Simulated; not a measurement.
# Sm2I2, r2SCAN: a self-consistent calculation at fixed positions

Program: an electronic-structure code (development build), plane waves with its own PAW datasets. The cell is a known structure type with other elements put in, at an estimated volume. It was generated, and needn't be a real material.

## Input

Lengths are in Å, energies in eV and positions fractional. Keys for the starting density, mixing and convergence are left out.

```yaml
crystal:
  lattice:
    - [4.44813934, 0.0, 0.0]
    - [-2.22407017, 3.85220777, 0.0]
    - [0.0, 0.0, 7.21646065]
  atoms:
    - { symbol: Sm, position: [0.33333, 0.66667, 0.0] }
    - { symbol: Sm, position: [0.66666, 0.33333, 0.5] }
    - { symbol: I, position: [0.33333, 0.66667, 0.3771] }
    - { symbol: I, position: [0.66666, 0.33333, 0.8771] }
kpoints:
  mp_grid: { grid: [5, 5, 3], shift: [0.0, 0.0, 0.5] }
magnetization:
  spin_polarized: false
scf:
  occupations: { method: fermi_dirac }
  lower_state_search: standard
hamiltonian:
  pseudopotentials: { kind: paw }
  xc: r2scan
basis:
  ecutwfc: 500
```

## Result

- Free energy: -31562.1658 eV per cell, -7890.5414 eV per atom (its zero depends on the PAW datasets)
- Energy extrapolated to zero smearing: -31562.0898 eV per cell
- Valence electrons: 66
- k-points at the start of the run: 10
- Spin: not polarised

Electrons near each atom are the smooth valence density's integral over a sphere (radii in Å: Sm 1.40, I 1.40). The spheres may overlap, only waves up to 11 Å⁻¹ are summed, and the values aren't ionic charges.

| Atom | Electrons |
|---|---|
| Sm 1 | 14.13 |
| Sm 2 | 14.13 |
| I 3 | 15.49 |
| I 4 | 15.49 |

Long-wave Fourier components of the smooth valence density, as its integral over the cell times exp(-iG·r), in electrons:

| h k l | d, Å | Re | Im |
|---|---|---|---|
| 0 1 0 | 3.852 | -22.8 | 0.00 |
| 1 -1 0 | 3.852 | -22.8 | 0.00 |
| 1 0 0 | 3.852 | -22.8 | 0.00 |
| 0 0 2 | 3.608 | 21.1 | 23.2 |
| 0 1 1 | 3.398 | 13.5 | 3.06 |
| 0 1 -1 | 3.398 | -13.5 | 3.06 |
| 1 -1 1 | 3.398 | 13.5 | 3.06 |
| 1 -1 -1 | 3.398 | -13.5 | 3.06 |
| 1 0 1 | 3.398 | -13.5 | -3.06 |
| 1 0 -1 | 3.398 | 13.5 | -3.06 |
| 0 1 2 | 2.633 | -7.84 | -8.99 |
| 0 1 -2 | 2.633 | -7.84 | 8.99 |
| 1 0 2 | 2.633 | -7.84 | -8.99 |
| 1 0 -2 | 2.633 | -7.84 | 8.99 |

This state isn't known to be the ground state.
